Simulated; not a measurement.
# N8, r2SCAN: a self-consistent calculation at fixed positions

Program: an electronic-structure code (development build), plane waves with its own PAW datasets. The cell matches entry 9008571 of the Crystallography Open Database, at 1.000 times its volume per atom.

## Input

Lengths are in Å, energies in eV and positions fractional. Keys for the starting density, mixing and convergence are left out.

```yaml
crystal:
  lattice:
    - [5.644, 0.0, 0.0]
    - [0.0, 5.644, 0.0]
    - [0.0, 0.0, 5.644]
  atoms:
    - { symbol: "N", position: [0.054, 0.054, 0.054] }
    - { symbol: "N", position: [0.446, 0.946, 0.554] }
    - { symbol: "N", position: [0.554, 0.446, 0.946] }
    - { symbol: "N", position: [0.946, 0.554, 0.446] }
    - { symbol: "N", position: [0.946, 0.946, 0.946] }
    - { symbol: "N", position: [0.554, 0.054, 0.446] }
    - { symbol: "N", position: [0.446, 0.554, 0.054] }
    - { symbol: "N", position: [0.054, 0.446, 0.554] }
kpoints:
  mp_grid: { grid: [3, 3, 3], shift: [0.0, 0.0, 0.0] }
magnetization:
  spin_polarized: false
scf:
  occupations: { method: fermi_dirac }
  lower_state_search: "off"
hamiltonian:
  pseudopotentials: { kind: paw }
  xc: r2scan
basis:
  ecutwfc: 500
```

## Result

- Free energy: -3078.1672 eV per cell, -384.7709 eV per atom (its zero depends on the PAW datasets)
- Energy extrapolated to zero smearing: -3078.1672 eV per cell
- Valence electrons: 40
- k-points at the start of the run: 4
- Spin: not polarised

Electrons near each atom are the smooth valence density's integral over a sphere (radii in Å: N 1.02). The spheres may overlap, only waves up to 11 Å⁻¹ are summed, and the values aren't ionic charges.

| Atom | Electrons |
|---|---|
| N 1 | 5.71 |
| N 2 | 5.71 |
| N 3 | 5.71 |
| N 4 | 5.71 |
| N 5 | 5.71 |
| N 6 | 5.71 |
| N 7 | 5.71 |
| N 8 | 5.71 |

Long-wave Fourier components of the smooth valence density, as its integral over the cell times exp(-iG·r), in electrons:

| h k l | d, Å | Re | Im |
|---|---|---|---|
| 1 1 1 | 3.259 | 23.0 | 0.00 |
| 1 1 -1 | 3.259 | 23.0 | 0.00 |
| 1 -1 1 | 3.259 | 23.0 | 0.00 |
| 1 -1 -1 | 3.259 | 23.0 | 0.00 |
| 0 0 2 | 2.822 | 18.9 | 0.00 |
| 0 2 0 | 2.822 | 18.9 | 0.00 |
| 2 0 0 | 2.822 | 18.9 | 0.00 |
| 0 2 1 | 2.524 | -4.98 | 0.00 |
| 0 2 -1 | 2.524 | 4.98 | 0.00 |
| 1 0 2 | 2.524 | -4.98 | 0.00 |
| 1 0 -2 | 2.524 | 4.98 | 0.00 |
| 2 1 0 | 2.524 | -4.98 | 0.00 |
| 2 -1 0 | 2.524 | 4.98 | 0.00 |
| 1 1 2 | 2.304 | -4.11 | 0.00 |

This state isn't known to be the ground state.
